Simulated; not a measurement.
# F6IrCs2, a composed functional: a self-consistent calculation at fixed positions

Program: an electronic-structure code (development build), plane waves with its own PAW datasets. The cell is a known structure type with other elements put in, at an estimated volume. It was generated, and needn't be a real material.

## Input

Lengths are in Å, energies in eV and positions fractional. Keys for the starting density, mixing and convergence are left out.

```yaml
crystal:
  lattice:
    - [0.0, 4.501141, 4.501141]
    - [4.501141, 0.0, 4.501141]
    - [4.501141, 4.501141, 0.0]
  atoms:
    - { symbol: F, position: [0.79, 0.21, 0.21] }
    - { symbol: F, position: [0.21, 0.79, 0.21] }
    - { symbol: F, position: [0.21, 0.79, 0.79] }
    - { symbol: F, position: [0.79, 0.21, 0.79] }
    - { symbol: F, position: [0.21, 0.21, 0.79] }
    - { symbol: F, position: [0.79, 0.79, 0.21] }
    - { symbol: Ir, position: [0.0, 0.0, 0.0] }
    - { symbol: Cs, position: [0.25, 0.25, 0.25] }
    - { symbol: Cs, position: [0.75, 0.75, 0.75] }
kpoints:
  mp_grid: { grid: [2, 2, 2], shift: [0, 0, 0] }
magnetization:
  spin_polarized: false
scf:
  occupations: { method: fermi_dirac }
hamiltonian:
  pseudopotentials: { kind: paw }
  xc: { preset: r2scan0, exx: 0.287 }
basis:
  ecutwfc: 500
```

## Result

The hybrid ran on the mesh above. Its free energy and density were then corrected to a 4×4×4 mesh, by adding the change that an r2SCAN run showed between the two meshes.

- Free energy: -28175.5093 eV per cell, -3130.6121 eV per atom (its zero depends on the PAW datasets)
- Valence electrons: 77
- k-points at the start of the run: 3
- Spin: not polarised

Electrons near each atom are the smooth valence density's integral over a sphere (radii in Å: F 0.96, Ir 1.40, Cs 1.40). The spheres may overlap, only waves up to 11 Å⁻¹ are summed, and the values aren't ionic charges.

| Atom | Electrons |
|---|---|
| F 1 | 6.80 |
| F 2 | 6.80 |
| F 3 | 6.80 |
| F 4 | 6.80 |
| F 5 | 6.80 |
| F 6 | 6.80 |
| Ir 7 | 17.02 |
| Cs 8 | 6.68 |
| Cs 9 | 6.68 |

Long-wave Fourier components of the smooth valence density, as the integral over the cell of the density times exp(-iG·r), in electrons:

| h k l | d, Å | Re | Im |
|---|---|---|---|
| 0 0 1 | 5.197 | 23.3 | 0.00 |
| 0 1 0 | 5.197 | 23.3 | 0.00 |
| 1 0 0 | 5.197 | 23.3 | 0.00 |
| 1 1 1 | 5.197 | 23.3 | 0.00 |
| 0 1 1 | 4.501 | 16.6 | 0.00 |
| 1 0 1 | 4.501 | 16.6 | 0.00 |
| 1 1 0 | 4.501 | 16.6 | 0.00 |
| 0 1 -1 | 3.183 | 8.35 | 0.00 |
| 1 0 -1 | 3.183 | 8.35 | 0.00 |
| 1 1 2 | 3.183 | 8.35 | 0.00 |
| 1 2 1 | 3.183 | 8.35 | 0.00 |
| 1 -1 0 | 3.183 | 8.35 | 0.00 |
| 2 1 1 | 3.183 | 8.35 | 0.00 |
| 0 1 2 | 2.714 | 6.82 | 0.00 |

This state isn't known to be the ground state.
